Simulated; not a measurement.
# C2H6, LC-ωPBE: a self-consistent calculation at fixed positions

Program: an electronic-structure code (development build), plane waves with its own PAW datasets. The system is an isolated atom, molecule or cluster in a periodic box.

## Input

Lengths are in Å, energies in eV and positions fractional. Keys for the starting density, mixing and convergence are left out.

```yaml
crystal:
  lattice:
    - [13.667507, 0.0, 0.0]
    - [0.0, 13.812346, 0.0]
    - [0.0, 0.0, 13.994206]
  atoms:
    - { symbol: C, position: [0.51226711, 0.487133259, 0.472322431] }
    - { symbol: C, position: [0.456350809, 0.537085203, 0.552818521] }
    - { symbol: H, position: [0.489372596, 0.49260902, 0.400574511] }
    - { symbol: H, position: [0.503256968, 0.405848651, 0.482323907] }
    - { symbol: H, position: [0.589850421, 0.507094802, 0.474433918] }
    - { symbol: H, position: [0.503545944, 0.575110997, 0.599425489] }
    - { symbol: H, position: [0.411066463, 0.48960508, 0.584470419] }
    - { symbol: H, position: [0.410149579, 0.594151349, 0.511768409] }
kpoints:
  mp_grid: { grid: [1, 1, 1], shift: [0, 0, 0] }
magnetization:
  spin_polarized: false
scf:
  occupations: { method: methfessel_paxton, width: 0.0798 }
hamiltonian:
  pseudopotentials: { kind: paw }
  xc: lc_wpbe
basis:
  ecutwfc: 420
```

## Result

- Free energy: -600.4087 eV per cell, -75.0511 eV per atom (its zero depends on the PAW datasets)
- Valence electrons: 14
- k-points at the start of the run: 1
- Spin: not polarised

Electrons near each atom are the smooth valence density's integral over a sphere (radii in Å: C 1.06, H 0.66). The spheres may overlap, only waves up to 11 Å⁻¹ are summed, and the values aren't ionic charges.

| Atom | Electrons |
|---|---|
| C 1 | 4.63 |
| C 2 | 4.70 |
| H 3 | 0.93 |
| H 4 | 0.83 |
| H 5 | 0.87 |
| H 6 | 0.92 |
| H 7 | 1.00 |
| H 8 | 0.80 |

Long-wave Fourier components of the smooth valence density, as its integral over the cell times exp(-iG·r), in electrons:

| h k l | d, Å | Re | Im |
|---|---|---|---|
| 0 0 1 | 13.994 | -12.9 | 0.90 |
| 0 1 0 | 13.812 | -13.1 | 0.97 |
| 1 0 0 | 13.668 | -13.1 | -1.29 |
| 0 1 1 | 9.831 | 11.4 | -1.63 |
| 0 1 -1 | 9.831 | 12.8 | -0.04 |
| 1 0 1 | 9.778 | 12.8 | 0.37 |
| 1 0 -1 | 9.778 | 11.3 | 1.92 |
| 1 1 0 | 9.715 | 12.8 | 0.33 |
| 1 -1 0 | 9.715 | 11.7 | 1.99 |
| 1 1 1 | 7.981 | -11.8 | 0.46 |
| 1 1 -1 | 7.981 | -11.7 | -1.07 |
| 1 -1 1 | 7.981 | -12.1 | -1.14 |
| 1 -1 -1 | 7.981 | -9.43 | -2.31 |
| 0 0 2 | 6.997 | 10.0 | -1.44 |

This state isn't known to be the ground state.
